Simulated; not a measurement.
# P3Ag3Gd3, a composed functional: a self-consistent calculation at fixed positions

Program: an electronic-structure code (development build), plane waves with its own PAW datasets. The cell is a known structure type with other elements put in, then strained and with its atoms displaced. It was generated, and needn't be a real material.

## Input

Lengths are in Å, energies in eV and positions fractional. Keys for the starting density, mixing and convergence are left out.

```yaml
crystal:
  lattice:
    - [7.197803, -0.155462, -0.010754]
    - [-3.733535, 6.370934, -0.066738]
    - [-0.006372, -0.049336, 4.1846]
  atoms:
    - { symbol: P, position: [0.341367, 0.677024, 0.003688] }
    - { symbol: P, position: [0.683346, 0.34297, 0.998675] }
    - { symbol: Ag, position: [0.255082, 0.006543, 0.008775] }
    - { symbol: Ag, position: [0.735323, 0.733282, 0.004377] }
    - { symbol: Ag, position: [0.006151, 0.275341, 0.000996] }
    - { symbol: Gd, position: [0.565774, 0.008708, 0.481458] }
    - { symbol: Gd, position: [0.410169, 0.416528, 0.474536] }
    - { symbol: Gd, position: [0.002686, 0.602924, 0.484342] }
    - { symbol: P, position: [0.000348, 0.00292, 0.489911] }
kpoints:
  mp_grid: { grid: [3, 3, 4], shift: [0.5, 0.0, 0.5] }
magnetization:
  spin_polarized: false
scf:
  occupations: { method: fermi_dirac }
  lower_state_search: "off"
hamiltonian:
  pseudopotentials: { kind: paw }
  xc: { exchange: { pbe: 0.69, slater: 0.31 }, correlation: pbesol }
basis:
  ecutwfc: 420
```

## Result

- Free energy: -52619.2913 eV per cell, -5846.5879 eV per atom (its zero depends on the PAW datasets)
- Energy extrapolated to zero smearing: -52617.9902 eV per cell
- Valence electrons: 126
- k-points at the start of the run: 18
- Spin: not polarised

Electrons near each atom are the smooth valence density's integral over a sphere (radii in Å: P 1.39, Ag 1.40, Gd 1.40). The spheres may overlap, only waves up to 11 Å⁻¹ are summed, and the values aren't ionic charges.

| Atom | Electrons |
|---|---|
| P 1 | 4.51 |
| P 2 | 4.51 |
| Ag 3 | 18.10 |
| Ag 4 | 18.09 |
| Ag 5 | 18.08 |
| Gd 6 | 15.87 |
| Gd 7 | 15.86 |
| Gd 8 | 15.89 |
| P 9 | 4.36 |

Long-wave Fourier components of the smooth valence density, as its integral over the cell times exp(-iG·r), in electrons:

| h k l | d, Å | Re | Im |
|---|---|---|---|
| 1 -1 0 | 6.363 | 3.43 | -3.31 |
| 0 1 0 | 6.287 | 2.29 | 0.33 |
| 1 0 0 | 6.131 | 3.39 | -2.76 |
| 0 0 1 | 4.184 | 9.28 | -6.58 |
| 1 -2 0 | 3.691 | -26.0 | -11.0 |
| 2 -1 0 | 3.596 | -20.0 | 5.81 |
| 1 1 0 | 3.556 | -24.8 | -7.89 |
| 0 1 -1 | 3.521 | 13.3 | -1.24 |
| 1 -1 1 | 3.509 | 15.6 | 1.95 |
| 1 -1 -1 | 3.482 | 17.1 | 2.24 |
| 1 0 -1 | 3.479 | 17.3 | -0.20 |
| 0 1 1 | 3.446 | 13.2 | -0.53 |
| 1 0 1 | 3.433 | 15.4 | 2.86 |
| 2 -2 0 | 3.181 | 10.2 | 0.57 |

This state isn't known to be the ground state.
